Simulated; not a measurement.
# Zr2N2Br2, r2SCAN: a self-consistent calculation at fixed positions

Program: an electronic-structure code (development build), plane waves with its own PAW datasets. The cell is strained, with displaced atoms. It was generated, and needn't be a real material.

## Input

Lengths are in Å, energies in eV and positions fractional. Keys for the starting density, mixing and convergence are left out.

```yaml
crystal:
  lattice:
    - [4.060521, 0.000746, 0.000168]
    - [0.000649, 3.532655, -0.000216]
    - [0.000355, -0.000524, 8.587119]
  atoms:
    - { symbol: Zr, position: [0.991691, 0.543859, 0.074278] }
    - { symbol: Zr, position: [0.514385, 0.074718, 0.90457] }
    - { symbol: "N", position: [0.980432, 0.013134, 0.95205] }
    - { symbol: "N", position: [0.499452, 0.537951, 0.034202] }
    - { symbol: Br, position: [0.000114, 0.061621, 0.320006] }
    - { symbol: Br, position: [0.521985, 0.538538, 0.637929] }
kpoints:
  mp_grid: { grid: [5, 5, 2], shift: [0.5, 0.5, 0.0] }
magnetization:
  spin_polarized: false
scf:
  occupations: { method: fermi_dirac }
  lower_state_search: "off"
hamiltonian:
  pseudopotentials: { kind: paw }
  xc: r2scan
basis:
  ecutwfc: 500
```

## Result

- Free energy: -14755.3889 eV per cell, -2459.2315 eV per atom (its zero depends on the PAW datasets)
- Energy extrapolated to zero smearing: -14755.3889 eV per cell
- Valence electrons: 48
- k-points at the start of the run: 26
- Spin: not polarised

Electrons near each atom are the smooth valence density's integral over a sphere (radii in Å: Zr 1.40, N 1.02, Br 1.40). The spheres may overlap, only waves up to 11 Å⁻¹ are summed, and the values aren't ionic charges.

| Atom | Electrons |
|---|---|
| Zr 1 | 10.66 |
| Zr 2 | 10.58 |
| N 3 | 5.25 |
| N 4 | 5.21 |
| Br 5 | 6.14 |
| Br 6 | 6.09 |

Long-wave Fourier components of the smooth valence density, as its integral over the cell times exp(-iG·r), in electrons:

| h k l | d, Å | Re | Im |
|---|---|---|---|
| 0 0 1 | 8.587 | 20.9 | 0.73 |
| 0 0 2 | 4.294 | 11.5 | 0.62 |
| 1 0 0 | 4.061 | 0.04 | 2.23 |
| 1 0 1 | 3.671 | 0.45 | -10.6 |
| 1 0 -1 | 3.671 | 2.00 | 12.6 |
| 0 1 0 | 3.533 | -0.56 | -1.18 |
| 0 1 -1 | 3.267 | -0.92 | -2.82 |
| 0 1 1 | 3.267 | 0.91 | 2.29 |
| 1 0 2 | 2.950 | -0.42 | -1.17 |
| 1 0 -2 | 2.950 | -0.14 | 2.50 |
| 0 0 3 | 2.862 | 9.58 | 2.65 |
| 0 1 -2 | 2.728 | -7.56 | -14.6 |
| 0 1 2 | 2.728 | 2.52 | 16.4 |
| 1 1 0 | 2.666 | 1.20 | 1.59 |

This state isn't known to be the ground state.
